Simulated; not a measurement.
# F6VHf, PBE with spin-orbit coupling: a self-consistent calculation at fixed positions

Program: an electronic-structure code (development build), plane waves with its own PAW datasets. The cell matches entry 1532184 of the Crystallography Open Database, at 0.983 times its volume per atom.

## Input

Lengths are in Å, energies in eV and positions fractional. Keys for the starting density, mixing and convergence are left out.

```yaml
crystal:
  lattice:
    - [0.0, 3.998018, 3.998018]
    - [3.998018, 0.0, 3.998018]
    - [3.998018, 3.998018, 0.0]
  atoms:
    - { symbol: F, position: [0.24491, 0.24491, 0.75509] }
    - { symbol: F, position: [0.75509, 0.75509, 0.24491] }
    - { symbol: F, position: [0.75509, 0.24491, 0.24491] }
    - { symbol: F, position: [0.24491, 0.75509, 0.75509] }
    - { symbol: F, position: [0.24491, 0.75509, 0.24491] }
    - { symbol: F, position: [0.75509, 0.24491, 0.75509] }
    - { symbol: V, position: [0.5, 0.5, 0.5], spin: 2, spin_axis: [-0.47743, -0.87, 0.12314] }
    - { symbol: Hf, position: [0.0, 0.0, 0.0] }
kpoints:
  mp_grid: { grid: [4, 4, 4], shift: [0.0, 0.0, 0.0] }
magnetization:
  noncollinear: true
  spin_orbit: true
scf:
  occupations: { method: fermi_dirac }
hamiltonian:
  pseudopotentials: { kind: paw_fr }
  xc: pbe
basis:
  ecutwfc: 420
```

## Result

- Free energy: -23512.1901 eV per cell, -2939.0238 eV per atom (its zero depends on the PAW datasets)
- Energy extrapolated to zero smearing: -23512.1900 eV per cell
- Valence electrons: 81
- k-points at the start of the run: 36
- Spin: spinor wavefunctions
- Total spin moment of the cell: about (-1.4, -2.6, 0.4) μB

Electrons near each atom are the smooth valence density's integral over a sphere (radii in Å: F 0.96, V 1.40, Hf 1.40). The spheres may overlap, only waves up to 11 Å⁻¹ are summed, and the values aren't ionic charges. The spin moments are the program's own, under a smooth weight round each atom that overlaps its neighbours', so an atom can show some of a neighbour's spin and they needn't add up to the total.

| Atom | Electrons | Spin moment (x, y, z), μB |
|---|---|---|
| F 1 | 6.79 | -0.06, -0.11, 0.01 |
| F 2 | 6.79 | -0.06, -0.11, 0.01 |
| F 3 | 6.79 | -0.06, -0.11, 0.01 |
| F 4 | 6.79 | -0.06, -0.11, 0.01 |
| F 5 | 6.79 | -0.06, -0.11, 0.01 |
| F 6 | 6.79 | -0.06, -0.11, 0.01 |
| V 7 | 12.40 | -1.14, -2.08, 0.29 |
| Hf 8 | 24.84 | -0.02, -0.04, 0.01 |

Long-wave Fourier components of the smooth valence density, as its integral over the cell times exp(-iG·r), in electrons:

| h k l | d, Å | Re | Im |
|---|---|---|---|
| 0 1 0 | 4.617 | 12.0 | 0.00 |
| 1 0 0 | 4.617 | 12.0 | 0.00 |
| 1 1 1 | 4.617 | 12.0 | 0.00 |
| 0 0 1 | 4.617 | 12.0 | 0.00 |
| 0 1 1 | 3.998 | 42.1 | 0.00 |
| 1 0 1 | 3.998 | 42.1 | 0.00 |
| 1 1 0 | 3.998 | 42.1 | 0.00 |
| 1 1 2 | 2.827 | 14.1 | 0.00 |
| 1 -1 0 | 2.827 | 14.1 | 0.00 |
| 0 1 -1 | 2.827 | 14.1 | 0.00 |
| 1 0 -1 | 2.827 | 14.1 | 0.00 |
| 1 2 1 | 2.827 | 14.1 | 0.00 |
| 2 1 1 | 2.827 | 14.1 | 0.00 |
| 0 1 2 | 2.411 | 7.37 | 0.00 |

This state isn't known to be the ground state.
